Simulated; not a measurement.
# SmO6C3H3, PBE: a self-consistent calculation at fixed positions

Program: an electronic-structure code (development build), plane waves with its own PAW datasets. The cell is strained, with displaced atoms. It was generated, and needn't be a real material.

## Input

Lengths are in Å, energies in eV and positions fractional. Keys for the starting density, mixing and convergence are left out.

```yaml
crystal:
  lattice:
    - [5.067919, 2.886155, 1.270512]
    - [-5.099362, 2.92938, 1.296023]
    - [0.021713, -5.816438, 1.285295]
  atoms:
    - { symbol: Sm, position: [0.844635, 0.845127, 0.841953] }
    - { symbol: O, position: [0.962823, 0.564503, 0.958716] }
    - { symbol: O, position: [0.965829, 0.960425, 0.565877] }
    - { symbol: O, position: [0.570612, 0.966274, 0.968042] }
    - { symbol: O, position: [0.251639, 0.510088, 0.255431] }
    - { symbol: O, position: [0.259155, 0.257553, 0.516389] }
    - { symbol: O, position: [0.51793, 0.257428, 0.263567] }
    - { symbol: C, position: [0.23482, 0.692366, 0.231955] }
    - { symbol: C, position: [0.234239, 0.235156, 0.695735] }
    - { symbol: C, position: [0.698123, 0.236457, 0.237504] }
    - { symbol: H, position: [0.4683, 0.982544, 0.469417] }
    - { symbol: H, position: [0.466805, 0.463868, 0.979099] }
    - { symbol: H, position: [0.985193, 0.471725, 0.471188] }
kpoints:
  mp_grid: { grid: [5, 5, 5], shift: [0.5, 0.0, 0.0] }
magnetization:
  spin_polarized: false
scf:
  occupations: { method: fermi_dirac }
  lower_state_search: "off"
hamiltonian:
  pseudopotentials: { kind: paw }
  xc: pbe
basis:
  ecutwfc: 420
```

## Result

- Free energy: -12446.1144 eV per cell, -957.3934 eV per atom (its zero depends on the PAW datasets)
- Energy extrapolated to zero smearing: -12445.7659 eV per cell
- Valence electrons: 67
- k-points at the start of the run: 63
- Spin: not polarised

Electrons near each atom are the smooth valence density's integral over a sphere (radii in Å: Sm 1.40, O 0.95, C 1.06, H 0.66). The spheres may overlap, only waves up to 11 Å⁻¹ are summed, and the values aren't ionic charges.

| Atom | Electrons |
|---|---|
| Sm 1 | 13.72 |
| O 2 | 6.07 |
| O 3 | 6.11 |
| O 4 | 6.10 |
| O 5 | 6.11 |
| O 6 | 6.13 |
| O 7 | 6.12 |
| C 8 | 6.15 |
| C 9 | 6.31 |
| C 10 | 6.26 |
| H 11 | 0.98 |
| H 12 | 1.02 |
| H 13 | 1.00 |

Long-wave Fourier components of the smooth valence density, as its integral over the cell times exp(-iG·r), in electrons:

| h k l | d, Å | Re | Im |
|---|---|---|---|
| 1 -1 0 | 5.083 | 10.2 | -0.06 |
| 0 1 -1 | 5.067 | 10.4 | 0.04 |
| 1 0 -1 | 5.030 | 10.3 | -0.21 |
| 0 1 0 | 3.535 | 4.11 | 0.13 |
| 0 0 1 | 3.524 | 3.92 | 0.53 |
| 1 0 0 | 3.519 | 4.44 | 0.51 |
| 1 -2 1 | 2.939 | -5.38 | -0.80 |
| 2 -1 -1 | 2.917 | -5.46 | 1.53 |
| 1 1 -2 | 2.908 | -4.60 | -1.52 |
| 1 -1 -1 | 2.898 | -9.72 | -13.8 |
| 1 -1 1 | 2.895 | -9.24 | 14.9 |
| 1 1 -1 | 2.886 | -9.18 | 13.8 |
| 2 -2 0 | 2.542 | 16.1 | -0.32 |
| 0 2 -2 | 2.534 | 15.8 | -0.06 |

This state isn't known to be the ground state.
